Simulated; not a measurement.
# Sb4In4, a composed functional: a self-consistent calculation at fixed positions

Program: an electronic-structure code (development build), plane waves with its own PAW datasets. The cell is disordered. It was generated, and needn't be a real material.

## Input

Lengths are in Å, energies in eV and positions fractional. Keys for the starting density, mixing and convergence are left out.

```yaml
crystal:
  lattice:
    - [6.822235, 0.519378, 1.214622]
    - [-0.192111, 6.284923, 0.105869]
    - [-0.275645, -0.102337, 6.721555]
  atoms:
    - { symbol: Sb, position: [0.240031, 0.655158, 0.136298] }
    - { symbol: Sb, position: [0.091596, 0.396094, 0.739152] }
    - { symbol: Sb, position: [0.790478, 0.830142, 0.210087] }
    - { symbol: Sb, position: [0.92854, 0.303241, 0.307461] }
    - { symbol: In, position: [0.516668, 0.527124, 0.513062] }
    - { symbol: In, position: [0.650489, 0.422779, 0.956635] }
    - { symbol: In, position: [0.187716, 0.894421, 0.700133] }
    - { symbol: In, position: [0.378967, 0.117518, 0.268797] }
kpoints:
  mp_grid: { grid: [3, 3, 3], shift: [0.5, 0.0, 0.0] }
magnetization:
  spin_polarized: false
scf:
  occupations: { method: gaussian, width: 0.0257 }
  lower_state_search: "off"
hamiltonian:
  pseudopotentials: { kind: paw }
  xc: { exchange: rpbe, correlation: pbe }
basis:
  ecutwfc: 420
```

## Result

- Free energy: -48396.3254 eV per cell, -6049.5407 eV per atom (its zero depends on the PAW datasets)
- Energy extrapolated to zero smearing: -48396.3246 eV per cell
- Valence electrons: 112
- k-points at the start of the run: 14
- Spin: not polarised

Electrons near each atom are the smooth valence density's integral over a sphere (radii in Å: Sb 1.40, In 1.40). The spheres may overlap, only waves up to 11 Å⁻¹ are summed, and the values aren't ionic charges.

| Atom | Electrons |
|---|---|
| Sb 1 | 12.91 |
| Sb 2 | 12.91 |
| Sb 3 | 12.90 |
| Sb 4 | 12.90 |
| In 5 | 11.30 |
| In 6 | 11.29 |
| In 7 | 11.27 |
| In 8 | 11.29 |

Long-wave Fourier components of the smooth valence density, as its integral over the cell times exp(-iG·r), in electrons:

| h k l | d, Å | Re | Im |
|---|---|---|---|
| 1 0 0 | 6.879 | 5.30 | -9.84 |
| 0 0 1 | 6.668 | 1.13 | -18.4 |
| 0 1 0 | 6.282 | -19.5 | -1.94 |
| 1 0 1 | 5.143 | 14.3 | 9.69 |
| 1 1 0 | 4.753 | 7.84 | -9.76 |
| 0 1 -1 | 4.580 | -5.42 | 15.1 |
| 0 1 1 | 4.564 | -0.35 | -3.29 |
| 1 -1 0 | 4.532 | -2.83 | -0.74 |
| 1 0 -1 | 4.498 | -11.9 | -0.74 |
| 1 1 1 | 4.045 | 10.2 | 19.1 |
| 1 -1 1 | 3.917 | -2.19 | -4.90 |
| 1 1 -1 | 3.716 | -6.45 | 0.93 |
| 1 -1 -1 | 3.600 | -12.2 | -4.22 |
| 2 0 0 | 3.440 | -8.27 | -4.97 |

This state isn't known to be the ground state.
